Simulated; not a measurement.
# Cr8Co4, r2SCAN: a self-consistent calculation at fixed positions

Program: an electronic-structure code (development build), plane waves with its own PAW datasets. The cell is a known structure type with other elements put in, at an estimated volume. It was generated, and needn't be a real material.

## Input

Lengths are in Å, energies in eV and positions fractional. Keys for the starting density, mixing and convergence are left out.

```yaml
crystal:
  lattice:
    - [4.652146, 0.0, 0.0]
    - [-2.326073, 4.028882, 0.0]
    - [0.0, 0.0, 7.569213]
  atoms:
    - { symbol: Cr, position: [0.83031, 0.66062, 0.25] }
    - { symbol: Cr, position: [0.16969, 0.83031, 0.75] }
    - { symbol: Cr, position: [0.33938, 0.16969, 0.25] }
    - { symbol: Cr, position: [0.16969, 0.33938, 0.75] }
    - { symbol: Cr, position: [0.83031, 0.16969, 0.25] }
    - { symbol: Cr, position: [0.66062, 0.83031, 0.75] }
    - { symbol: Cr, position: [0.0, 0.0, 0.0] }
    - { symbol: Cr, position: [0.0, 0.0, 0.5] }
    - { symbol: Co, position: [0.3333, 0.6667, 0.06161] }
    - { symbol: Co, position: [0.6666, 0.3333, 0.56161] }
    - { symbol: Co, position: [0.3333, 0.6667, 0.43839] }
    - { symbol: Co, position: [0.6667, 0.3334, 0.93839] }
kpoints:
  mp_grid: { grid: [5, 5, 3], shift: [0.0, 0.0, 0.0] }
magnetization:
  spin_polarized: false
scf:
  occupations: { method: fermi_dirac }
  lower_state_search: "off"
hamiltonian:
  pseudopotentials: { kind: paw }
  xc: r2scan
basis:
  ecutwfc: 500
```

## Result

- Free energy: -47580.5465 eV per cell, -3965.0455 eV per atom (its zero depends on the PAW datasets)
- Energy extrapolated to zero smearing: -47580.3472 eV per cell
- Valence electrons: 180
- k-points at the start of the run: 24
- Spin: not polarised

Electrons near each atom are the smooth valence density's integral over a sphere (radii in Å: Cr 1.40, Co 1.39). The spheres may overlap, only waves up to 11 Å⁻¹ are summed, and the values aren't ionic charges.

| Atom | Electrons |
|---|---|
| Cr 1 | 14.16 |
| Cr 2 | 14.16 |
| Cr 3 | 14.16 |
| Cr 4 | 14.16 |
| Cr 5 | 14.16 |
| Cr 6 | 14.16 |
| Cr 7 | 14.16 |
| Cr 8 | 14.16 |
| Co 9 | 16.68 |
| Co 10 | 16.68 |
| Co 11 | 16.68 |
| Co 12 | 16.68 |

Long-wave Fourier components of the smooth valence density, as its integral over the cell times exp(-iG·r), in electrons:

| h k l | d, Å | Re | Im |
|---|---|---|---|
| 0 1 0 | 4.029 | 3.24 | 0.00 |
| 1 0 0 | 4.029 | 3.24 | 0.00 |
| 1 -1 0 | 4.029 | 3.23 | -0.01 |
| 0 0 2 | 3.785 | -3.10 | 0.00 |
| 0 1 1 | 3.557 | -1.02 | 0.00 |
| 0 1 -1 | 3.557 | 1.01 | 0.01 |
| 1 0 1 | 3.557 | 1.02 | 0.00 |
| 1 0 -1 | 3.557 | -1.01 | 0.01 |
| 1 -1 1 | 3.557 | -1.01 | 0.01 |
| 1 -1 -1 | 3.557 | 1.01 | -0.01 |
| 0 1 2 | 2.758 | -7.30 | 0.00 |
| 0 1 -2 | 2.758 | -7.29 | 0.01 |
| 1 0 2 | 2.758 | -7.30 | 0.00 |
| 1 0 -2 | 2.758 | -7.29 | -0.01 |

This state isn't known to be the ground state.
